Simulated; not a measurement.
# Ir4Y2, r2SCAN0: a self-consistent calculation at fixed positions

Program: an electronic-structure code (development build), plane waves with its own PAW datasets. The cell is a known structure type with other elements put in, at an estimated volume. It was generated, and needn't be a real material.

## Input

Lengths are in Å, energies in eV and positions fractional. Keys for the starting density, mixing and convergence are left out.

```yaml
crystal:
  lattice:
    - [0.0, 3.825353, 3.825353]
    - [3.825353, 0.0, 3.825353]
    - [3.825353, 3.825353, 0.0]
  atoms:
    - { symbol: Ir, position: [0.625, 0.625, 0.625] }
    - { symbol: Ir, position: [0.125, 0.625, 0.625] }
    - { symbol: Ir, position: [0.625, 0.625, 0.125] }
    - { symbol: Ir, position: [0.625, 0.125, 0.625] }
    - { symbol: "Y", position: [0.0, 0.0, 0.0] }
    - { symbol: "Y", position: [0.25, 0.25, 0.25] }
kpoints:
  mp_grid: { grid: [2, 2, 2], shift: [0, 0, 0] }
magnetization:
  spin_polarized: false
scf:
  occupations: { method: fermi_dirac, width: 0.115 }
hamiltonian:
  pseudopotentials: { kind: paw }
  xc: r2scan0
basis:
  ecutwfc: 500
```

## Result

The hybrid ran on the mesh above. Its free energy and density were then corrected to a 4×4×4 mesh, by adding the change that an r2SCAN run showed between the two meshes.

- Free energy: -55503.1961 eV per cell, -9250.5327 eV per atom (its zero depends on the PAW datasets)
- Valence electrons: 90
- k-points at the start of the run: 3
- Spin: not polarised

Electrons near each atom are the smooth valence density's integral over a sphere (radii in Å: Ir 1.40, Y 1.40). The spheres may overlap, only waves up to 11 Å⁻¹ are summed, and the values aren't ionic charges.

| Atom | Electrons |
|---|---|
| Ir 1 | 16.11 |
| Ir 2 | 16.11 |
| Ir 3 | 16.11 |
| Ir 4 | 16.11 |
| Y 5 | 8.81 |
| Y 6 | 8.81 |

Long-wave Fourier components of the smooth valence density, as its integral over the cell times exp(-iG·r), in electrons:

| h k l | d, Å | Re | Im |
|---|---|---|---|
| 1 1 1 | 4.417 | -11.3 | -11.3 |
| 0 1 0 | 4.417 | -11.3 | 11.3 |
| 1 0 0 | 4.417 | -11.3 | 11.3 |
| 0 0 1 | 4.417 | -11.3 | 11.3 |
| 1 1 2 | 2.705 | 8.96 | 0.00 |
| 1 2 1 | 2.705 | 8.96 | 0.00 |
| 1 -1 0 | 2.705 | 8.96 | 0.00 |
| 2 1 1 | 2.705 | 8.96 | 0.00 |
| 0 1 -1 | 2.705 | 8.96 | 0.00 |
| 1 0 -1 | 2.705 | 8.96 | 0.00 |
| 0 2 1 | 2.307 | 13.9 | 13.9 |
| 1 2 2 | 2.307 | 13.9 | -13.9 |
| 2 0 1 | 2.307 | 13.9 | 13.9 |
| 2 1 2 | 2.307 | 13.9 | -13.9 |

This state isn't known to be the ground state.
